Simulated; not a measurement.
# Hg4N8Cl8O, a composed functional: a self-consistent calculation at fixed positions

Program: an electronic-structure code (development build), plane waves with its own PAW datasets. The cell is a crystal's, with a point defect. It was generated, and needn't be a real material.

## Input

Lengths are in Å, energies in eV and positions fractional. Keys for the starting density, mixing and convergence are left out.

```yaml
crystal:
  lattice:
    - [8.17997, 7.809632, -0.149887]
    - [4.129499, -3.869386, -3.967473]
    - [-4.053759, 3.943533, -3.965881]
  atoms:
    - { symbol: Hg, position: [0.001291, 0.9969, 0.989916] }
    - { symbol: Hg, position: [0.001204, 0.504201, 0.501713] }
    - { symbol: Hg, position: [0.503905, 0.000281, 0.997754] }
    - { symbol: Hg, position: [0.498639, 0.504641, 0.500551] }
    - { symbol: "N", position: [0.121019, 0.876672, 0.126823] }
    - { symbol: "N", position: [0.129884, 0.376675, 0.629346] }
    - { symbol: "N", position: [0.623677, 0.87728, 0.120013] }
    - { symbol: "N", position: [0.624898, 0.377587, 0.623727] }
    - { symbol: "N", position: [0.371755, 0.621039, 0.376656] }
    - { symbol: "N", position: [0.375532, 0.121862, 0.886784] }
    - { symbol: "N", position: [0.874665, 0.624457, 0.371918] }
    - { symbol: "N", position: [0.879514, 0.127315, 0.883855] }
    - { symbol: Cl, position: [0.122169, 0.372437, 0.121997] }
    - { symbol: Cl, position: [0.124709, 0.866821, 0.624291] }
    - { symbol: Cl, position: [0.623432, 0.377267, 0.12092] }
    - { symbol: Cl, position: [0.622269, 0.87114, 0.619023] }
    - { symbol: Cl, position: [0.374359, 0.120061, 0.382871] }
    - { symbol: Cl, position: [0.374064, 0.626252, 0.867539] }
    - { symbol: Cl, position: [0.871384, 0.131896, 0.375526] }
    - { symbol: Cl, position: [0.882736, 0.629114, 0.88051] }
    - { symbol: O, position: [0.363579, 0.418159, 0.077148] }
kpoints:
  mp_grid: { grid: [2, 3, 3], shift: [0.0, 0.5, 0.5] }
magnetization:
  spin_polarized: false
scf:
  occupations: { method: gaussian, width: 0.0261 }
  lower_state_search: "off"
hamiltonian:
  pseudopotentials: { kind: paw }
  xc: { exchange: r2scan, correlation: pbe }
basis:
  ecutwfc: 500
```

## Result

- Free energy: -67567.6298 eV per cell, -3217.5062 eV per atom (its zero depends on the PAW datasets)
- Energy extrapolated to zero smearing: -67567.6233 eV per cell
- Valence electrons: 182
- k-points at the start of the run: 10
- Spin: not polarised

Electrons near each atom are the smooth valence density's integral over a sphere (radii in Å: Hg 1.40, N 1.02, Cl 1.28, O 0.95). The spheres may overlap, only waves up to 11 Å⁻¹ are summed, and the values aren't ionic charges.

| Atom | Electrons |
|---|---|
| Hg 1 | 18.93 |
| Hg 2 | 18.74 |
| Hg 3 | 18.97 |
| Hg 4 | 18.84 |
| N 5 | 4.35 |
| N 6 | 4.28 |
| N 7 | 4.39 |
| N 8 | 4.31 |
| N 9 | 4.36 |
| N 10 | 4.39 |
| N 11 | 4.31 |
| N 12 | 4.42 |
| Cl 13 | 6.02 |
| Cl 14 | 6.05 |
| Cl 15 | 6.02 |
| Cl 16 | 6.04 |
| Cl 17 | 6.02 |
| Cl 18 | 6.01 |
| Cl 19 | 6.02 |
| Cl 20 | 6.04 |
| O 21 | 5.17 |

Long-wave Fourier components of the smooth valence density, as its integral over the cell times exp(-iG·r), in electrons:

| h k l | d, Å | Re | Im |
|---|---|---|---|
| 1 0 0 | 11.294 | -3.58 | -4.81 |
| 0 0 1 | 6.494 | 5.15 | -1.10 |
| 0 1 0 | 6.490 | -5.11 | -1.19 |
| 1 1 0 | 5.749 | 1.05 | 6.29 |
| 0 1 -1 | 5.651 | 65.7 | -6.29 |
| 2 0 0 | 5.647 | 67.8 | 4.28 |
| 1 0 -1 | 5.641 | -1.20 | -5.15 |
| 1 0 1 | 5.618 | -3.42 | -0.42 |
| 1 -1 0 | 5.513 | 4.44 | 2.00 |
| 1 1 -1 | 5.150 | -1.41 | 4.64 |
| 1 -1 1 | 4.963 | 5.18 | -0.67 |
| 2 1 0 | 4.366 | 3.59 | -3.08 |
| 2 0 -1 | 4.271 | -2.19 | 1.26 |
| 2 0 1 | 4.251 | 3.21 | 5.43 |

This state isn't known to be the ground state.
